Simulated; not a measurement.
# La2Pd2SSeF2, LDA with spin-orbit coupling: a self-consistent calculation at fixed positions

Program: an electronic-structure code (development build), plane waves with its own PAW datasets. The cell is a crystal's, with a point defect. It was generated, and needn't be a real material.

## Input

Lengths are in Å, energies in eV and positions fractional. Keys for the starting density, mixing and convergence are left out.

```yaml
crystal:
  lattice:
    - [4.092588, 0.014594, 0.047629]
    - [0.014594, 3.989577, -0.009187]
    - [0.105689, -0.020386, 8.890168]
  atoms:
    - { symbol: La, position: [0.245019, 0.256577, 0.348329] }
    - { symbol: La, position: [0.738281, 0.764197, 0.644628] }
    - { symbol: Pd, position: [0.747273, 0.226404, 0.984132], spin: 1, spin_axis: [0.01189, -0.00229, 0.99993] }
    - { symbol: Pd, position: [0.207329, 0.750369, 0.015719], spin: 1, spin_axis: [0.01189, -0.00229, 0.99993] }
    - { symbol: S, position: [0.742471, 0.817409, 0.215636] }
    - { symbol: Se, position: [0.250222, 0.318248, 0.800948] }
    - { symbol: F, position: [0.699235, 0.216184, 0.477867] }
    - { symbol: F, position: [0.303173, 0.747509, 0.467207] }
kpoints:
  mp_grid: { grid: [5, 5, 2], shift: [0.0, 0.0, 0.0] }
magnetization:
  noncollinear: true
  spin_orbit: true
scf:
  occupations: { method: fermi_dirac, width: 0.0249 }
hamiltonian:
  pseudopotentials: { kind: paw_fr }
  xc: lda
basis:
  ecutwfc: 420
```

## Result

- Free energy: -33706.0486 eV per cell, -4213.2561 eV per atom (its zero depends on the PAW datasets)
- Energy extrapolated to zero smearing: -33706.0476 eV per cell
- Valence electrons: 94
- k-points at the start of the run: 50
- Spin: spinor wavefunctions, with every site's spin moment under 0.01 μB

Electrons near each atom are the smooth valence density's integral over a sphere (radii in Å: La 1.40, Pd 1.40, S 1.32, Se 1.40, F 0.96). The spheres may overlap, only waves up to 11 Å⁻¹ are summed, and the values aren't ionic charges.

| Atom | Electrons |
|---|---|
| La 1 | 8.33 |
| La 2 | 8.22 |
| Pd 3 | 17.24 |
| Pd 4 | 17.24 |
| S 5 | 5.31 |
| Se 6 | 15.11 |
| F 7 | 6.77 |
| F 8 | 6.77 |

Long-wave Fourier components of the smooth valence density, as its integral over the cell times exp(-iG·r), in electrons:

| h k l | d, Å | Re | Im |
|---|---|---|---|
| 0 0 1 | 8.888 | 15.3 | 6.50 |
| 0 0 2 | 4.444 | 22.0 | 10.2 |
| 1 0 0 | 4.092 | -0.91 | -8.40 |
| 0 1 0 | 3.990 | -0.13 | -7.79 |
| 1 0 1 | 3.750 | 10.6 | -2.92 |
| 1 0 -1 | 3.684 | 3.75 | -2.83 |
| 0 1 -1 | 3.646 | -8.70 | 2.77 |
| 0 1 1 | 3.633 | 7.48 | -8.48 |
| 1 0 2 | 3.046 | 11.2 | 6.04 |
| 0 1 -2 | 2.976 | -12.8 | 9.00 |
| 1 0 -2 | 2.975 | -11.4 | 8.70 |
| 0 0 3 | 2.963 | 10.0 | -8.95 |
| 0 1 2 | 2.962 | 23.4 | 3.23 |
| 1 1 0 | 2.867 | 12.3 | 11.2 |

This state isn't known to be the ground state.
